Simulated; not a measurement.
# Y4Si8Rh8, a composed functional: a self-consistent calculation at fixed positions

Program: an electronic-structure code (development build), plane waves with its own PAW datasets. The cell is strained, with displaced atoms. It was generated, and needn't be a real material.

## Input

Lengths are in Å, energies in eV and positions fractional. Keys for the starting density, mixing and convergence are left out.

```yaml
crystal:
  lattice:
    - [2.053098, 6.185621, 5.073608]
    - [8.276601, -0.009208, -0.014866]
    - [2.075994, 2.060979, -5.081821]
  atoms:
    - { symbol: "Y", position: [0.001692, 0.999741, 0.001845] }
    - { symbol: "Y", position: [0.00477, 0.491508, 0.004757] }
    - { symbol: "Y", position: [0.500558, 0.253237, 0.503115] }
    - { symbol: "Y", position: [0.505966, 0.751569, 0.497325] }
    - { symbol: Si, position: [0.183264, 0.09414, 0.427988] }
    - { symbol: Si, position: [0.188209, 0.590106, 0.435858] }
    - { symbol: Si, position: [0.683749, 0.342995, 0.938069] }
    - { symbol: Si, position: [0.688048, 0.842194, 0.941058] }
    - { symbol: Si, position: [0.308922, 0.161206, 0.058065] }
    - { symbol: Si, position: [0.307793, 0.659717, 0.0656] }
    - { symbol: Si, position: [0.808169, 0.407644, 0.560682] }
    - { symbol: Si, position: [0.818921, 0.908426, 0.54965] }
    - { symbol: Rh, position: [0.372219, 0.433895, 0.877204] }
    - { symbol: Rh, position: [0.374878, 0.930116, 0.880298] }
    - { symbol: Rh, position: [0.873728, 0.187067, 0.365749] }
    - { symbol: Rh, position: [0.876837, 0.687708, 0.382618] }
    - { symbol: Rh, position: [0.125582, 0.3172, 0.609235] }
    - { symbol: Rh, position: [0.122747, 0.814411, 0.623903] }
    - { symbol: Rh, position: [0.620744, 0.066214, 0.131536] }
    - { symbol: Rh, position: [0.628342, 0.562594, 0.129226] }
kpoints:
  mp_grid: { grid: [3, 3, 4], shift: [0.0, 0.0, 0.5] }
magnetization:
  spin_polarized: false
scf:
  occupations: { method: cold, width: 0.0363 }
  lower_state_search: "off"
hamiltonian:
  pseudopotentials: { kind: paw }
  xc: { exchange: r2scan, correlation: pbesol }
basis:
  ecutwfc: 500
```

## Result

- Free energy: -72004.1570 eV per cell, -3600.2078 eV per atom (its zero depends on the PAW datasets)
- Energy extrapolated to zero smearing: -72004.1564 eV per cell
- Valence electrons: 212
- k-points at the start of the run: 18
- Spin: not polarised

Electrons near each atom are the smooth valence density's integral over a sphere (radii in Å: Y 1.40, Si 1.40, Rh 1.40). The spheres may overlap, only waves up to 11 Å⁻¹ are summed, and the values aren't ionic charges.

| Atom | Electrons |
|---|---|
| Y 1 | 8.75 |
| Y 2 | 8.76 |
| Y 3 | 8.75 |
| Y 4 | 8.74 |
| Si 5 | 3.75 |
| Si 6 | 3.79 |
| Si 7 | 3.78 |
| Si 8 | 3.67 |
| Si 9 | 3.77 |
| Si 10 | 3.74 |
| Si 11 | 3.72 |
| Si 12 | 3.89 |
| Rh 13 | 16.51 |
| Rh 14 | 16.47 |
| Rh 15 | 16.55 |
| Rh 16 | 16.53 |
| Rh 17 | 16.50 |
| Rh 18 | 16.53 |
| Rh 19 | 16.53 |
| Rh 20 | 16.50 |

Long-wave Fourier components of the smooth valence density, as its integral over the cell times exp(-iG·r), in electrons:

| h k l | d, Å | Re | Im |
|---|---|---|---|
| 1 0 0 | 7.644 | 0.51 | -0.28 |
| 0 1 0 | 7.281 | -0.65 | -0.43 |
| 1 1 0 | 6.479 | -0.29 | 0.52 |
| 0 1 1 | 5.476 | -1.07 | -1.18 |
| 0 0 1 | 5.234 | -1.10 | -3.17 |
| 1 0 -1 | 5.078 | -82.5 | -0.71 |
| 1 -1 -1 | 4.575 | -2.67 | -0.30 |
| 1 -1 0 | 4.558 | -0.17 | 0.02 |
| 1 1 1 | 4.338 | 0.42 | -1.02 |
| 2 1 0 | 3.984 | 1.48 | 0.91 |
| 1 1 -1 | 3.849 | 2.60 | -1.55 |
| 0 2 1 | 3.837 | 13.2 | -0.06 |
| 1 2 0 | 3.828 | 19.7 | -0.17 |
| 1 0 1 | 3.822 | 15.1 | -1.18 |

This state isn't known to be the ground state.
